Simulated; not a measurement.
# Rb2Fe2, a composed functional: a self-consistent calculation at fixed positions

Program: an electronic-structure code (development build), plane waves with its own PAW datasets. The cell is a known structure type with other elements put in, at an estimated volume. It was generated, and needn't be a real material.

## Input

Lengths are in Å, energies in eV and positions fractional. Keys for the starting density, mixing and convergence are left out.

```yaml
crystal:
  lattice:
    - [0.0, 6.22576878, 6.22576878]
    - [3.11288439, 0.0, 3.11288439]
    - [3.11288439, 3.11288439, 0.0]
  atoms:
    - { symbol: Rb, position: [0.0, 0.0, 0.0] }
    - { symbol: Rb, position: [0.5, 0.0, 0.0] }
    - { symbol: Fe, position: [0.25, 0.5, 0.5], spin: 4.0 }
    - { symbol: Fe, position: [0.75, 0.5, 0.5], spin: 4.0 }
kpoints:
  mp_grid: { grid: [3, 5, 5], shift: [0.5, 0.5, 0.5] }
magnetization:
  spin_polarized: true
scf:
  occupations: { method: fermi_dirac }
hamiltonian:
  pseudopotentials: { kind: paw }
  xc:
    exchange: { pbe: { weight: 1.0, kappa: 1.147, mu: 0.1248 } }
    correlation: { lyp: 1.0 }
basis:
  ecutwfc: 420
```

## Result

- Free energy: -15308.5328 eV per cell, -3827.1332 eV per atom (its zero depends on the PAW datasets)
- Energy extrapolated to zero smearing: -15308.3923 eV per cell
- Valence electrons: 50
- k-points at the start of the run: 24
- Spin: collinear
- Total spin moment of the cell: about 6.1 μB

Electrons near each atom are the smooth valence density's integral over a sphere (radii in Å: Rb 1.40, Fe 1.40). The spheres may overlap, only waves up to 11 Å⁻¹ are summed, and the values aren't ionic charges. The spin moments are the program's own, from other spheres that don't overlap.

| Atom | Electrons | Spin moment, μB |
|---|---|---|
| Rb 1 | 7.55 | -0.01 |
| Rb 2 | 7.55 | -0.01 |
| Fe 3 | 15.07 | 3.13 |
| Fe 4 | 15.07 | 3.13 |

Long-wave Fourier components of the smooth valence density, as its integral over the cell times exp(-iG·r), in electrons:

| h k l | d, Å | Re | Im |
|---|---|---|---|
| 0 1 0 | 3.594 | -14.9 | 0.00 |
| 2 0 0 | 3.594 | -14.8 | 0.00 |
| 2 1 1 | 3.594 | -14.8 | 0.00 |
| 0 0 1 | 3.594 | -14.9 | 0.00 |
| 0 1 1 | 3.113 | 31.9 | 0.00 |
| 2 0 1 | 3.113 | 31.9 | 0.00 |
| 2 1 0 | 3.113 | 31.9 | 0.00 |
| 2 1 2 | 2.201 | 23.3 | 0.00 |
| 2 -1 0 | 2.201 | 23.3 | 0.00 |
| 0 1 -1 | 2.201 | 23.3 | 0.00 |
| 2 0 -1 | 2.201 | 23.3 | 0.00 |
| 2 2 1 | 2.201 | 23.3 | 0.00 |
| 4 1 1 | 2.201 | 23.3 | 0.00 |
| 0 2 1 | 1.877 | -12.9 | 0.00 |

This state isn't known to be the ground state.
